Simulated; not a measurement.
# Sm2Cs2Tl2Se6, PBE: a self-consistent calculation at fixed positions

Program: an electronic-structure code (development build), plane waves with its own PAW datasets. The cell is a known structure type with other elements put in, then strained and with its atoms displaced. It was generated, and needn't be a real material.

## Input

Lengths are in Å, energies in eV and positions fractional. Keys for the starting density, mixing and convergence are left out.

```yaml
crystal:
  lattice:
    - [4.406286, -0.010195, -0.003941]
    - [2.221851, -8.204397, 0.054615]
    - [0.010267, 0.080334, -11.510708]
  atoms:
    - { symbol: Sm, position: [0.08664, 0.003149, 0.993589] }
    - { symbol: Sm, position: [0.014931, 0.009614, 0.477724] }
    - { symbol: Cs, position: [0.722789, 0.535113, 0.73606] }
    - { symbol: Cs, position: [0.232871, 0.497979, 0.272898] }
    - { symbol: Tl, position: [0.374002, 0.11134, 0.77678] }
    - { symbol: Tl, position: [0.517454, 0.912751, 0.262509] }
    - { symbol: Se, position: [0.43332, 0.209181, 0.943939] }
    - { symbol: Se, position: [0.635675, 0.725854, 0.446218] }
    - { symbol: Se, position: [0.653648, 0.747705, 0.060698] }
    - { symbol: Se, position: [0.374799, 0.198002, 0.559488] }
    - { symbol: Se, position: [0.071865, 0.856464, 0.733696] }
    - { symbol: Se, position: [0.940423, 0.100083, 0.261523] }
kpoints:
  mp_grid: { grid: [4, 3, 2], shift: [0.0, 0.0, 0.5] }
magnetization:
  spin_polarized: false
scf:
  occupations: { method: fermi_dirac }
  lower_state_search: "off"
hamiltonian:
  pseudopotentials: { kind: paw }
  xc: pbe
basis:
  ecutwfc: 420
```

## Result

- Free energy: -83534.1468 eV per cell, -6961.1789 eV per atom (its zero depends on the PAW datasets)
- Energy extrapolated to zero smearing: -83533.2956 eV per cell
- Valence electrons: 172
- k-points at the start of the run: 12
- Spin: not polarised

Electrons near each atom are the smooth valence density's integral over a sphere (radii in Å: Sm 1.40, Cs 1.40, Tl 1.40, Se 1.40). The spheres may overlap, only waves up to 11 Å⁻¹ are summed, and the values aren't ionic charges.

| Atom | Electrons |
|---|---|
| Sm 1 | 13.73 |
| Sm 2 | 13.79 |
| Cs 3 | 6.68 |
| Cs 4 | 6.69 |
| Tl 5 | 11.67 |
| Tl 6 | 11.44 |
| Se 7 | 15.53 |
| Se 8 | 15.00 |
| Se 9 | 14.97 |
| Se 10 | 15.11 |
| Se 11 | 14.93 |
| Se 12 | 15.17 |

Long-wave Fourier components of the smooth valence density, as its integral over the cell times exp(-iG·r), in electrons:

| h k l | d, Å | Re | Im |
|---|---|---|---|
| 0 0 1 | 11.510 | -3.55 | -1.54 |
| 0 1 0 | 8.199 | 60.7 | 3.28 |
| 0 1 -1 | 6.722 | -9.75 | -0.99 |
| 0 1 1 | 6.634 | 12.9 | -3.37 |
| 0 0 2 | 5.755 | 7.48 | 8.26 |
| 0 1 -2 | 4.741 | -2.04 | -8.26 |
| 0 1 2 | 4.680 | 9.38 | 2.56 |
| 1 1 0 | 4.260 | -12.2 | -11.9 |
| 1 0 0 | 4.250 | -8.28 | -7.43 |
| 0 2 0 | 4.099 | -8.86 | -22.6 |
| 1 1 -1 | 3.998 | 10.9 | 4.45 |
| 1 0 1 | 3.994 | 15.3 | -3.04 |
| 1 1 1 | 3.993 | -16.9 | -0.79 |
| 1 0 -1 | 3.980 | -25.6 | 0.94 |

This state isn't known to be the ground state.
